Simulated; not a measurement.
# Cl9Mn3Rb3, a composed functional: a self-consistent calculation at fixed positions

Program: an electronic-structure code (development build), plane waves with its own PAW datasets. The cell is a known structure type with other elements put in, then strained and with its atoms displaced. It was generated, and needn't be a real material.

## Input

Lengths are in Å, energies in eV and positions fractional. Keys for the starting density, mixing and convergence are left out.

```yaml
crystal:
  lattice:
    - [3.569255, 6.074505, 0.027172]
    - [-3.596879, 6.090454, 0.026225]
    - [0.010398, -4.01625, 8.907673]
  atoms:
    - { symbol: Cl, position: [0.010222, 0.006763, 0.498596] }
    - { symbol: Cl, position: [0.477885, 0.01464, 0.498599] }
    - { symbol: Cl, position: [0.000141, 0.507504, 0.510988] }
    - { symbol: Cl, position: [0.208467, 0.216938, 0.15643] }
    - { symbol: Cl, position: [0.726999, 0.223173, 0.176153] }
    - { symbol: Cl, position: [0.229679, 0.725824, 0.172065] }
    - { symbol: Mn, position: [0.124796, 0.101083, 0.339567] }
    - { symbol: Mn, position: [0.007159, 0.990601, 0.005591] }
    - { symbol: Rb, position: [0.72185, 0.730255, 0.150275] }
    - { symbol: Cl, position: [0.770067, 0.79381, 0.816258] }
    - { symbol: Cl, position: [0.245302, 0.78715, 0.825855] }
    - { symbol: Cl, position: [0.779891, 0.260757, 0.835794] }
    - { symbol: Rb, position: [0.50671, 0.476236, 0.492678] }
    - { symbol: Mn, position: [0.865078, 0.881119, 0.664687] }
    - { symbol: Rb, position: [0.289383, 0.294646, 0.846416] }
kpoints:
  mp_grid: { grid: [3, 3, 2], shift: [0.5, 0.5, 0.0] }
magnetization:
  spin_polarized: false
scf:
  occupations: { method: fermi_dirac, width: 0.0676 }
  lower_state_search: "off"
hamiltonian:
  pseudopotentials: { kind: paw }
  xc:
    exchange: { pbe: { weight: 1.0, kappa: 1.135, mu: 0.2259 } }
    correlation: pbe
basis:
  ecutwfc: 420
```

## Result

- Free energy: -31299.8227 eV per cell, -2086.6548 eV per atom (its zero depends on the PAW datasets)
- Energy extrapolated to zero smearing: -31299.6806 eV per cell
- Valence electrons: 135
- k-points at the start of the run: 10
- Spin: not polarised

Electrons near each atom are the smooth valence density's integral over a sphere (radii in Å: Cl 1.28, Mn 1.40, Rb 1.40). The spheres may overlap, only waves up to 11 Å⁻¹ are summed, and the values aren't ionic charges.

| Atom | Electrons |
|---|---|
| Cl 1 | 6.24 |
| Cl 2 | 6.26 |
| Cl 3 | 6.23 |
| Cl 4 | 6.23 |
| Cl 5 | 6.21 |
| Cl 6 | 6.22 |
| Mn 7 | 14.20 |
| Mn 8 | 14.22 |
| Rb 9 | 7.44 |
| Cl 10 | 6.31 |
| Cl 11 | 6.23 |
| Cl 12 | 6.22 |
| Rb 13 | 7.45 |
| Mn 14 | 14.32 |
| Rb 15 | 7.45 |

Long-wave Fourier components of the smooth valence density, as the integral over the cell of the density times exp(-iG·r), in electrons:

| h k l | d, Å | Re | Im |
|---|---|---|---|
| 0 0 1 | 8.925 | -0.41 | 0.09 |
| 0 1 0 | 6.033 | 34.1 | 0.30 |
| 1 0 0 | 6.011 | 31.2 | -0.80 |
| 1 1 -1 | 5.920 | 35.8 | 4.13 |
| 0 1 -1 | 5.607 | 17.1 | 1.99 |
| 1 0 -1 | 5.588 | 19.8 | -0.32 |
| 1 1 0 | 5.556 | 15.3 | 2.26 |
| 0 1 1 | 4.553 | -9.32 | -0.09 |
| 1 0 1 | 4.544 | -9.92 | -0.24 |
| 1 1 -2 | 4.482 | -7.99 | -6.09 |
| 0 0 2 | 4.463 | 1.69 | -1.25 |
| 0 1 -2 | 4.041 | -14.9 | -3.10 |
| 1 1 1 | 4.037 | -13.9 | -2.22 |
| 1 0 -2 | 4.033 | -14.3 | -1.42 |

This state isn't known to be the ground state. Spin polarisation was switched off, and a magnetic state may lie much lower.
